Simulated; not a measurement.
# GaMn3C, PBE: a self-consistent calculation at fixed positions

Program: an electronic-structure code (development build), plane waves with its own PAW datasets. The cell is strained, with displaced atoms. It was generated, and needn't be a real material.

## Input

Lengths are in Å, energies in eV and positions fractional. Keys for the starting density, mixing and convergence are left out.

```yaml
crystal:
  lattice:
    - [3.782019, 0.045348, 0.015124]
    - [0.045348, 3.82176, 0.058021]
    - [0.015124, 0.058021, 3.842253]
  atoms:
    - { symbol: Ga, position: [0.997777, 0.976502, 0.017042] }
    - { symbol: Mn, position: [0.015269, 0.498282, 0.4999] }
    - { symbol: Mn, position: [0.49318, 0.013561, 0.499522] }
    - { symbol: Mn, position: [0.468445, 0.512117, 0.01025] }
    - { symbol: C, position: [0.511062, 0.491668, 0.492073] }
kpoints:
  mp_grid: { grid: [5, 5, 5], shift: [0.5, 0.5, 0.5] }
magnetization:
  spin_polarized: false
scf:
  occupations: { method: cold, width: 0.1269 }
  lower_state_search: "off"
hamiltonian:
  pseudopotentials: { kind: paw }
  xc: pbe
basis:
  ecutwfc: 420
```

## Result

- Free energy: -15730.2811 eV per cell, -3146.0562 eV per atom (its zero depends on the PAW datasets)
- Energy extrapolated to zero smearing: -15730.2726 eV per cell
- Valence electrons: 62
- k-points at the start of the run: 63
- Spin: not polarised

Electrons near each atom are the smooth valence density's integral over a sphere (radii in Å: Ga 1.40, Mn 1.40, C 1.06). The spheres may overlap, only waves up to 11 Å⁻¹ are summed, and the values aren't ionic charges.

| Atom | Electrons |
|---|---|
| Ga 1 | 12.29 |
| Mn 2 | 15.33 |
| Mn 3 | 15.30 |
| Mn 4 | 15.25 |
| C 5 | 4.43 |

Long-wave Fourier components of the smooth valence density, as its integral over the cell times exp(-iG·r), in electrons:

| h k l | d, Å | Re | Im |
|---|---|---|---|
| 0 0 1 | 3.841 | -4.61 | -2.06 |
| 0 1 0 | 3.820 | -4.62 | 1.11 |
| 1 0 0 | 3.781 | -4.29 | -3.65 |
| 0 1 1 | 2.750 | 1.05 | 2.92 |
| 1 1 0 | 2.720 | 0.80 | 3.83 |
| 1 0 1 | 2.704 | 1.01 | -0.76 |
| 1 0 -1 | 2.685 | 1.22 | -0.43 |
| 0 1 -1 | 2.668 | 0.68 | 3.23 |
| 1 -1 0 | 2.656 | 0.59 | 1.02 |
| 1 1 1 | 2.248 | 30.9 | -0.21 |
| 1 -1 -1 | 2.201 | 29.9 | 2.95 |
| 1 1 -1 | 2.192 | 29.9 | 2.51 |
| 1 -1 1 | 2.169 | 29.5 | 0.24 |
| 0 0 2 | 1.920 | 29.0 | -2.18 |

This state isn't known to be the ground state.
